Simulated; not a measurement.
# Sn2Hf2Pd2Se3In2, a composed functional: a self-consistent calculation at fixed positions

Program: an electronic-structure code (development build), plane waves with its own PAW datasets. The cell is a stack of two films. It was generated, and needn't be a real material.

## Input

Lengths are in Å, energies in eV and positions fractional. Keys for the starting density, mixing and convergence are left out.

```yaml
crystal:
  lattice:
    - [4.225093, -0.008198, 0.008918]
    - [2.105446, 3.633244, -0.014899]
    - [0.036127, -0.090549, 16.869569]
  atoms:
    - { symbol: Sn, position: [0.083434, 0.763107, 0.17489] }
    - { symbol: Sn, position: [0.440239, 0.10672, 0.404865] }
    - { symbol: Hf, position: [0.399261, 0.140461, 0.052014] }
    - { symbol: Hf, position: [0.707704, 0.491723, 0.291922] }
    - { symbol: Pd, position: [0.753308, 0.451964, 0.117521] }
    - { symbol: Pd, position: [0.054383, 0.806539, 0.356921] }
    - { symbol: Se, position: [0.354465, 0.227242, 0.522451] }
    - { symbol: Se, position: [0.391088, 0.248168, 0.830977] }
    - { symbol: In, position: [0.007006, 0.915585, 0.770449] }
    - { symbol: In, position: [0.714556, 0.618683, 0.597389] }
    - { symbol: Se, position: [0.692013, 0.570676, 0.942048] }
kpoints:
  mp_grid: { grid: [5, 5, 1], shift: [0.5, 0.0, 0.0] }
magnetization:
  spin_polarized: false
scf:
  occupations: { method: fermi_dirac, width: 0.0137 }
  lower_state_search: "off"
hamiltonian:
  pseudopotentials: { kind: paw }
  xc: { exchange: { b88: 0.17, rpbe: 0.83 }, correlation: lyp }
basis:
  ecutwfc: 420
```

## Result

- Free energy: -85108.1877 eV per cell, -7737.1080 eV per atom (its zero depends on the PAW datasets)
- Energy extrapolated to zero smearing: -85108.1861 eV per cell
- Valence electrons: 190
- k-points at the start of the run: 13
- Spin: not polarised

Electrons near each atom are the smooth valence density's integral over a sphere (radii in Å: Sn 1.40, Hf 1.40, Pd 1.40, Se 1.40, In 1.40). The spheres may overlap, only waves up to 11 Å⁻¹ are summed, and the values aren't ionic charges.

| Atom | Electrons |
|---|---|
| Sn 1 | 12.56 |
| Sn 2 | 13.16 |
| Hf 3 | 23.88 |
| Hf 4 | 24.01 |
| Pd 5 | 17.74 |
| Pd 6 | 17.81 |
| Se 7 | 15.71 |
| Se 8 | 15.11 |
| In 9 | 11.47 |
| In 10 | 11.45 |
| Se 11 | 14.97 |

Long-wave Fourier components of the smooth valence density, as its integral over the cell times exp(-iG·r), in electrons:

| h k l | d, Å | Re | Im |
|---|---|---|---|
| 0 0 1 | 16.869 | 12.6 | -37.1 |
| 0 0 2 | 8.434 | 3.52 | 9.17 |
| 0 0 3 | 5.623 | 2.95 | -13.8 |
| 0 0 4 | 4.217 | -14.7 | -46.3 |
| 1 0 0 | 3.660 | -22.9 | 10.1 |
| 1 1 0 | 3.647 | -20.1 | -6.01 |
| 0 1 0 | 3.637 | -15.0 | -12.4 |
| 1 0 1 | 3.583 | 4.53 | 1.25 |
| 1 0 -1 | 3.570 | -21.7 | 12.7 |
| 1 1 -1 | 3.566 | 11.0 | 1.03 |
| 1 1 1 | 3.564 | -14.3 | -23.3 |
| 0 1 -1 | 3.563 | -16.1 | -23.6 |
| 0 1 1 | 3.548 | 2.10 | 6.19 |
| 0 0 5 | 3.374 | -4.18 | 17.6 |

This state isn't known to be the ground state.
